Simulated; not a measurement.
# F12K2Nb2, PBE: a self-consistent calculation at fixed positions

Program: an electronic-structure code (development build), plane waves with its own PAW datasets. The cell is a slab in vacuum. It was generated, and needn't be a real material.

## Input

Lengths are in Å, energies in eV and positions fractional. Keys for the starting density, mixing and convergence are left out.

```yaml
crystal:
  lattice:
    - [5.211392, 0.0, 0.0]
    - [-0.065744, 5.122563, 0.0]
    - [0.0, 0.0, 25.44149444]
  atoms:
    - { symbol: F, position: [0.221466, 0.205681, 0.61614586] }
    - { symbol: F, position: [0.079267, 0.70437, 0.520809] }
    - { symbol: F, position: [0.605829, 0.917207, 0.62700985] }
    - { symbol: F, position: [0.83983, 0.277853, 0.52059468] }
    - { symbol: F, position: [0.71304, 0.140252, 0.41262298] }
    - { symbol: F, position: [0.911816, 0.701666, 0.33409987] }
    - { symbol: F, position: [0.28125, 0.835085, 0.41930662] }
    - { symbol: F, position: [0.13621, 0.295281, 0.33734716] }
    - { symbol: F, position: [0.24295, 0.739182, 0.66590013] }
    - { symbol: F, position: [0.675248, 0.724568, 0.47425728] }
    - { symbol: F, position: [0.630774, 0.289124, 0.66549241] }
    - { symbol: F, position: [0.287539, 0.248632, 0.46037692] }
    - { symbol: K, position: [0.457491, 0.497721, 0.56982361] }
    - { symbol: K, position: [0.532032, 0.508333, 0.37228368] }
    - { symbol: Nb, position: [0.88073, 0.063258, 0.66425628] }
    - { symbol: Nb, position: [0.947557, 0.021066, 0.47526394] }
kpoints:
  mp_grid: { grid: [4, 4, 1], shift: [0.5, 0.5, 0.0] }
magnetization:
  spin_polarized: false
scf:
  occupations: { method: methfessel_paxton, width: 0.016 }
  lower_state_search: "off"
hamiltonian:
  pseudopotentials: { kind: paw }
  xc: pbe
efield:
  axis: 3
  dipole_correction: true
basis:
  ecutwfc: 420
```

## Result

- Free energy: -21879.4571 eV per cell, -1367.4661 eV per atom (its zero depends on the PAW datasets)
- Energy extrapolated to zero smearing: -21879.4565 eV per cell
- Valence electrons: 128
- k-points at the start of the run: 8
- Spin: not polarised

Electrons near each atom are the smooth valence density's integral over a sphere (radii in Å: F 0.96, K 1.40, Nb 1.40). The spheres may overlap, only waves up to 11 Å⁻¹ are summed, and the values aren't ionic charges.

| Atom | Electrons |
|---|---|
| F 1 | 6.63 |
| F 2 | 6.65 |
| F 3 | 6.72 |
| F 4 | 6.73 |
| F 5 | 6.61 |
| F 6 | 6.40 |
| F 7 | 6.56 |
| F 8 | 6.39 |
| F 9 | 6.59 |
| F 10 | 6.64 |
| F 11 | 6.78 |
| F 12 | 6.61 |
| K 13 | 7.89 |
| K 14 | 7.91 |
| Nb 15 | 11.70 |
| Nb 16 | 11.20 |

Long-wave Fourier components of the smooth valence density, as its integral over the cell times exp(-iG·r), in electrons:

| h k l | d, Å | Re | Im |
|---|---|---|---|
| 0 0 1 | 25.442 | -97.3 | 7.92 |
| 0 0 2 | 12.721 | 31.1 | -4.72 |
| 0 0 3 | 8.480 | 18.1 | -8.65 |
| 0 0 4 | 6.360 | -20.1 | 20.7 |
| 1 0 0 | 5.211 | 6.19 | 5.00 |
| 0 1 0 | 5.123 | 9.50 | -6.96 |
| 1 0 1 | 5.105 | -6.43 | -8.18 |
| 1 0 -1 | 5.105 | -1.93 | 1.17 |
| 0 0 5 | 5.088 | -9.60 | -21.5 |
| 0 1 1 | 5.022 | -3.01 | 15.6 |
| 0 1 -1 | 5.022 | -11.9 | -6.15 |
| 1 0 2 | 4.822 | 2.95 | 5.50 |
| 1 0 -2 | 4.822 | 1.15 | -3.59 |
| 0 1 2 | 4.752 | -2.07 | -8.05 |

This state isn't known to be the ground state.
